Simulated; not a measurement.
# Cs2PdCl4, PBE with spin-orbit coupling: a self-consistent calculation at fixed positions

Program: an electronic-structure code (development build), plane waves with its own PAW datasets. The cell is strained, with displaced atoms. It was generated, and needn't be a real material.

## Input

Lengths are in Å, energies in eV and positions fractional. Keys for the starting density, mixing and convergence are left out.

```yaml
crystal:
  lattice:
    - [7.480881, 0.04216, 0.060753]
    - [0.04216, 7.402769, -0.225574]
    - [0.038334, -0.142332, 4.758148]
  atoms:
    - { symbol: Cs, position: [0.031193, 0.497427, 0.507465] }
    - { symbol: Cs, position: [0.474439, 0.065558, 0.476263] }
    - { symbol: Pd, position: [0.023594, 0.004378, 0.976948], spin: 1, spin_axis: [0.00805, -0.0299, 0.99952] }
    - { symbol: Cl, position: [0.192996, 0.236797, 0.020081] }
    - { symbol: Cl, position: [0.764315, 0.215748, 0.003993] }
    - { symbol: Cl, position: [0.743323, 0.804296, 0.957881] }
    - { symbol: Cl, position: [0.272959, 0.764359, 0.967966] }
kpoints:
  mp_grid: { grid: [3, 3, 4], shift: [0.5, 0.5, 0.5] }
magnetization:
  noncollinear: true
  spin_orbit: true
scf:
  occupations: { method: gaussian, width: 0.0252 }
hamiltonian:
  pseudopotentials: { kind: paw_fr }
  xc: pbe
basis:
  ecutwfc: 420
```

## Result

- Free energy: -22651.7786 eV per cell, -3235.9684 eV per atom (its zero depends on the PAW datasets)
- Energy extrapolated to zero smearing: -22651.7786 eV per cell
- Valence electrons: 64
- k-points at the start of the run: 36
- Spin: spinor wavefunctions, with every site's spin moment under 0.01 μB

Electrons near each atom are the smooth valence density's integral over a sphere (radii in Å: Cs 1.40, Pd 1.40, Cl 1.28). The spheres may overlap, only waves up to 11 Å⁻¹ are summed, and the values aren't ionic charges.

| Atom | Electrons |
|---|---|
| Cs 1 | 6.69 |
| Cs 2 | 6.70 |
| Pd 3 | 17.20 |
| Cl 4 | 6.37 |
| Cl 5 | 6.16 |
| Cl 6 | 6.14 |
| Cl 7 | 6.15 |

Long-wave Fourier components of the smooth valence density, as its integral over the cell times exp(-iG·r), in electrons:

| h k l | d, Å | Re | Im |
|---|---|---|---|
| 1 0 0 | 7.480 | 18.0 | -4.51 |
| 0 1 0 | 7.392 | 20.5 | -3.58 |
| 1 1 0 | 5.290 | 3.85 | -1.51 |
| 1 -1 0 | 5.226 | 3.89 | 1.82 |
| 0 0 1 | 4.751 | 24.9 | 3.27 |
| 0 1 -1 | 4.112 | 20.8 | -0.32 |
| 1 0 1 | 4.041 | 14.2 | 2.42 |
| 1 0 -1 | 3.981 | 15.2 | -2.51 |
| 0 1 1 | 3.891 | 14.1 | 2.68 |
| 2 0 0 | 3.740 | 3.99 | -5.48 |
| 0 2 0 | 3.696 | 3.93 | -2.75 |
| 1 -1 1 | 3.615 | 19.5 | 6.00 |
| 1 1 -1 | 3.591 | 21.0 | -7.44 |
| 1 1 1 | 3.481 | 20.6 | -2.59 |

This state isn't known to be the ground state.
